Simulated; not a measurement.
# Lu4Cl8, PBE: a self-consistent calculation at fixed positions

Program: an electronic-structure code (development build), plane waves with its own PAW datasets. The cell is a known structure type with other elements put in, then strained and with its atoms displaced. It was generated, and needn't be a real material.

## Input

Lengths are in Å, energies in eV and positions fractional. Keys for the starting density, mixing and convergence are left out.

```yaml
crystal:
  lattice:
    - [8.718424, 0.011697, 0.004975]
    - [0.009855, 7.405559, 0.050296]
    - [0.002493, 0.029915, 4.357474]
  atoms:
    - { symbol: Lu, position: [0.098796, 0.264136, 0.230933] }
    - { symbol: Lu, position: [0.900747, 0.743045, 0.749802] }
    - { symbol: Lu, position: [0.602896, 0.233441, 0.727846] }
    - { symbol: Lu, position: [0.406058, 0.76952, 0.258602] }
    - { symbol: Cl, position: [0.086045, 0.863292, 0.241616] }
    - { symbol: Cl, position: [0.918886, 0.140484, 0.765771] }
    - { symbol: Cl, position: [0.568876, 0.647521, 0.750011] }
    - { symbol: Cl, position: [0.433623, 0.360117, 0.225987] }
    - { symbol: Cl, position: [0.836226, 0.473445, 0.24264] }
    - { symbol: Cl, position: [0.155468, 0.53709, 0.734902] }
    - { symbol: Cl, position: [0.34466, 0.037949, 0.748971] }
    - { symbol: Cl, position: [0.66891, 0.962192, 0.239526] }
kpoints:
  mp_grid: { grid: [2, 3, 4], shift: [0.5, 0.0, 0.0] }
magnetization:
  spin_polarized: false
scf:
  occupations: { method: fermi_dirac }
  lower_state_search: "off"
hamiltonian:
  pseudopotentials: { kind: paw }
  xc: pbe
basis:
  ecutwfc: 420
```

## Result

- Free energy: -67582.8430 eV per cell, -5631.9036 eV per atom (its zero depends on the PAW datasets)
- Energy extrapolated to zero smearing: -67582.6637 eV per cell
- Valence electrons: 156
- k-points at the start of the run: 12
- Spin: not polarised

Electrons near each atom are the smooth valence density's integral over a sphere (radii in Å: Lu 1.40, Cl 1.28). The spheres may overlap, only waves up to 11 Å⁻¹ are summed, and the values aren't ionic charges.

| Atom | Electrons |
|---|---|
| Lu 1 | 22.70 |
| Lu 2 | 22.70 |
| Lu 3 | 22.73 |
| Lu 4 | 22.74 |
| Cl 5 | 6.25 |
| Cl 6 | 6.26 |
| Cl 7 | 6.26 |
| Cl 8 | 6.25 |
| Cl 9 | 6.21 |
| Cl 10 | 6.22 |
| Cl 11 | 6.23 |
| Cl 12 | 6.22 |

Long-wave Fourier components of the smooth valence density, as its integral over the cell times exp(-iG·r), in electrons:

| h k l | d, Å | Re | Im |
|---|---|---|---|
| 1 0 0 | 8.718 | -0.52 | 1.52 |
| 0 1 0 | 7.405 | 2.37 | 0.51 |
| 1 1 0 | 5.651 | -5.42 | -0.21 |
| 1 -1 0 | 5.637 | -5.51 | 0.93 |
| 2 0 0 | 4.359 | 29.3 | -0.82 |
| 0 0 1 | 4.357 | 0.09 | 0.02 |
| 1 0 1 | 3.899 | -33.0 | -1.00 |
| 1 0 -1 | 3.896 | 42.2 | -2.48 |
| 0 1 1 | 3.778 | -0.18 | -0.84 |
| 2 1 0 | 3.761 | -57.6 | 2.82 |
| 2 -1 0 | 3.752 | 56.8 | -0.22 |
| 0 1 -1 | 3.733 | -0.11 | -2.05 |
| 0 2 0 | 3.703 | -62.2 | 1.97 |
| 1 1 1 | 3.469 | -54.1 | -1.71 |

This state isn't known to be the ground state.
